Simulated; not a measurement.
# Cu4Zn2Sn2S8, PBE: a self-consistent calculation at fixed positions

Program: an electronic-structure code (development build), plane waves with its own PAW datasets. The cell is a slab in vacuum. It was generated, and needn't be a real material.

## Input

Lengths are in Å, energies in eV and positions fractional. Keys for the starting density, mixing and convergence are left out.

```yaml
crystal:
  lattice:
    - [5.357806, 0.0, 0.0]
    - [2.715291, -6.05717, 0.0]
    - [0.0, 0.0, 21.441188]
  atoms:
    - { symbol: Cu, position: [0.008345, 0.035345, 0.02351] }
    - { symbol: Cu, position: [0.735928, 0.444185, 0.24089] }
    - { symbol: Cu, position: [0.680436, 0.62671, 0.075602] }
    - { symbol: Cu, position: [0.508413, 0.973509, 0.294648] }
    - { symbol: Zn, position: [0.074549, 0.838501, 0.178147] }
    - { symbol: Zn, position: [0.885762, 0.210214, 0.418845] }
    - { symbol: Sn, position: [0.370787, 0.19296, 0.119513] }
    - { symbol: Sn, position: [0.13752, 0.635439, 0.362765] }
    - { symbol: S, position: [0.164863, 0.107273, 0.224261] }
    - { symbol: S, position: [0.955806, 0.523499, 0.449985] }
    - { symbol: S, position: [0.114164, 0.323876, 0.045102] }
    - { symbol: S, position: [0.851998, 0.703303, 0.275022] }
    - { symbol: S, position: [0.814926, 0.901721, 0.112465] }
    - { symbol: S, position: [0.575483, 0.320543, 0.329827] }
    - { symbol: S, position: [0.511232, 0.475276, 0.146839] }
    - { symbol: S, position: [0.306882, 0.908211, 0.390152] }
kpoints:
  mp_grid: { grid: [4, 3, 1], shift: [0.0, 0.5, 0.0] }
magnetization:
  spin_polarized: false
scf:
  occupations: { method: fermi_dirac }
  lower_state_search: "off"
hamiltonian:
  pseudopotentials: { kind: paw }
  xc: pbe
basis:
  ecutwfc: 420
```

## Result

- Free energy: -52403.9113 eV per cell, -3275.2445 eV per atom (its zero depends on the PAW datasets)
- Energy extrapolated to zero smearing: -52403.8784 eV per cell
- Valence electrons: 176
- k-points at the start of the run: 7
- Spin: not polarised

Electrons near each atom are the smooth valence density's integral over a sphere (radii in Å: Cu 1.40, Zn 1.40, Sn 1.40, S 1.32). The spheres may overlap, only waves up to 11 Å⁻¹ are summed, and the values aren't ionic charges.

| Atom | Electrons |
|---|---|
| Cu 1 | 18.24 |
| Cu 2 | 18.68 |
| Cu 3 | 18.48 |
| Cu 4 | 18.88 |
| Zn 5 | 11.79 |
| Zn 6 | 11.09 |
| Sn 7 | 12.70 |
| Sn 8 | 12.40 |
| S 9 | 5.36 |
| S 10 | 5.29 |
| S 11 | 5.67 |
| S 12 | 5.71 |
| S 13 | 5.78 |
| S 14 | 5.34 |
| S 15 | 5.47 |
| S 16 | 5.30 |

Long-wave Fourier components of the smooth valence density, as its integral over the cell times exp(-iG·r), in electrons:

| h k l | d, Å | Re | Im |
|---|---|---|---|
| 0 0 1 | 21.441 | 27.8 | -117 |
| 0 0 2 | 10.721 | -11.9 | -12.5 |
| 0 0 3 | 7.147 | 21.0 | -30.0 |
| 0 1 0 | 6.057 | 6.61 | 0.41 |
| 0 1 1 | 5.829 | 13.6 | 0.78 |
| 0 1 -1 | 5.829 | 5.84 | 1.02 |
| 0 0 4 | 5.360 | 0.05 | -24.4 |
| 0 1 2 | 5.274 | 7.36 | -4.78 |
| 0 1 -2 | 5.274 | 4.54 | -8.81 |
| 1 1 0 | 4.911 | 3.78 | -25.3 |
| 1 0 0 | 4.889 | 11.9 | 18.2 |
| 1 1 1 | 4.787 | -8.40 | -8.32 |
| 1 1 -1 | 4.787 | 17.4 | -15.6 |
| 1 0 1 | 4.767 | 16.4 | 11.8 |

This state isn't known to be the ground state.
